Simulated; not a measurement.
# Bi2OCl2, PBE: a self-consistent calculation at fixed positions

Program: an electronic-structure code (development build), plane waves with its own PAW datasets. The cell is a crystal's, with a point defect. It was generated, and needn't be a real material.

## Input

Lengths are in Å, energies in eV and positions fractional. Keys for the starting density, mixing and convergence are left out.

```yaml
crystal:
  lattice:
    - [3.929172, 0.01395, 0.029534]
    - [0.01395, 3.89518, 0.024982]
    - [0.055955, 0.04733, 7.31143]
  atoms:
    - { symbol: Bi, position: [0.9646, 0.560579, 0.171835] }
    - { symbol: Bi, position: [0.581412, 0.964899, 0.86307] }
    - { symbol: O, position: [0.535608, 0.493466, 0.99199] }
    - { symbol: Cl, position: [0.945885, 0.484361, 0.652669] }
    - { symbol: Cl, position: [0.523105, 0.939989, 0.346035] }
kpoints:
  mp_grid: { grid: [5, 5, 3], shift: [0.0, 0.5, 0.0] }
magnetization:
  spin_polarized: false
scf:
  occupations: { method: fermi_dirac }
  lower_state_search: "off"
hamiltonian:
  pseudopotentials: { kind: paw }
  xc: pbe
basis:
  ecutwfc: 420
```

## Result

- Free energy: -27520.2121 eV per cell, -5504.0424 eV per atom (its zero depends on the PAW datasets)
- Energy extrapolated to zero smearing: -27520.2110 eV per cell
- Valence electrons: 50
- k-points at the start of the run: 38
- Spin: not polarised

Electrons near each atom are the smooth valence density's integral over a sphere (radii in Å: Bi 1.40, O 0.95, Cl 1.28). The spheres may overlap, only waves up to 11 Å⁻¹ are summed, and the values aren't ionic charges.

| Atom | Electrons |
|---|---|
| Bi 1 | 12.71 |
| Bi 2 | 12.78 |
| O 3 | 5.75 |
| Cl 4 | 6.20 |
| Cl 5 | 6.22 |

Long-wave Fourier components of the smooth valence density, as its integral over the cell times exp(-iG·r), in electrons:

| h k l | d, Å | Re | Im |
|---|---|---|---|
| 0 0 1 | 7.310 | 13.3 | -1.31 |
| 1 0 0 | 3.929 | -4.07 | 10.4 |
| 0 1 0 | 3.895 | -4.88 | 6.84 |
| 0 0 2 | 3.655 | -4.71 | 1.86 |
| 1 0 1 | 3.483 | -7.82 | -3.51 |
| 0 1 1 | 3.456 | 0.29 | 9.10 |
| 1 0 -1 | 3.439 | -3.24 | 10.9 |
| 0 1 -1 | 3.419 | -5.77 | -4.98 |
| 1 1 0 | 2.776 | -15.6 | 0.43 |
| 1 -1 0 | 2.756 | -12.7 | 0.42 |
| 1 0 2 | 2.696 | -8.42 | -18.3 |
| 0 1 2 | 2.683 | -2.11 | 14.9 |
| 1 0 -2 | 2.656 | -4.99 | 16.2 |
| 0 1 -2 | 2.648 | -0.93 | -18.6 |

This state isn't known to be the ground state.
